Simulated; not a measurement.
# ZnNF6, PBE: a self-consistent calculation at fixed positions

Program: an electronic-structure code (development build), plane waves with its own PAW datasets. The cell is a known structure type with other elements put in, at an estimated volume. It was generated, and needn't be a real material.

## Input

Lengths are in Å, energies in eV and positions fractional. Keys for the starting density, mixing and convergence are left out.

```yaml
crystal:
  lattice:
    - [2.424489, 4.199334, 0.0]
    - [-2.424489, 4.199334, 0.0]
    - [-2.424489, 1.399775, 4.297884]
  atoms:
    - { symbol: Zn, position: [0.0, 0.0, 0.0] }
    - { symbol: "N", position: [0.5, 0.0, 0.5] }
    - { symbol: F, position: [0.239, 0.859, 0.76] }
    - { symbol: F, position: [0.902, 0.479, 0.76] }
    - { symbol: F, position: [0.619, 0.142, 0.76] }
    - { symbol: F, position: [0.761, 0.141, 0.24] }
    - { symbol: F, position: [0.098, 0.521, 0.24] }
    - { symbol: F, position: [0.381, 0.858, 0.24] }
kpoints:
  mp_grid: { grid: [5, 5, 4], shift: [0.0, 0.5, 0.5] }
magnetization:
  spin_polarized: false
scf:
  occupations: { method: fermi_dirac }
  lower_state_search: "off"
hamiltonian:
  pseudopotentials: { kind: paw }
  xc: pbe
basis:
  ecutwfc: 420
```

## Result

- Free energy: -8539.3754 eV per cell, -1067.4219 eV per atom (its zero depends on the PAW datasets)
- Energy extrapolated to zero smearing: -8539.2937 eV per cell
- Valence electrons: 59
- k-points at the start of the run: 50
- Spin: not polarised

Electrons near each atom are the smooth valence density's integral over a sphere (radii in Å: Zn 1.40, N 1.02, F 0.96). The spheres may overlap, only waves up to 11 Å⁻¹ are summed, and the values aren't ionic charges.

| Atom | Electrons |
|---|---|
| Zn 1 | 13.32 |
| N 2 | 3.89 |
| F 3 | 6.59 |
| F 4 | 6.59 |
| F 5 | 6.59 |
| F 6 | 6.59 |
| F 7 | 6.59 |
| F 8 | 6.59 |

Long-wave Fourier components of the smooth valence density, as its integral over the cell times exp(-iG·r), in electrons:

| h k l | d, Å | Re | Im |
|---|---|---|---|
| 0 0 1 | 4.298 | 8.21 | 0.00 |
| 1 1 0 | 3.993 | 7.63 | 0.00 |
| 0 1 1 | 3.993 | 7.63 | 0.00 |
| 1 0 0 | 3.993 | 7.63 | 0.00 |
| 0 1 0 | 3.519 | 15.2 | 0.00 |
| 1 0 -1 | 3.519 | 15.2 | 0.00 |
| 1 1 1 | 3.519 | 15.2 | 0.00 |
| 1 1 -1 | 2.557 | 7.49 | 0.00 |
| 0 1 2 | 2.557 | 7.49 | 0.00 |
| 1 0 1 | 2.557 | 7.49 | 0.00 |
| 1 2 1 | 2.425 | -4.00 | 0.00 |
| 1 -1 -1 | 2.425 | -4.00 | 0.00 |
| 2 1 0 | 2.425 | -4.00 | 0.00 |
| 0 1 -1 | 2.197 | 3.75 | 0.00 |

This state isn't known to be the ground state.
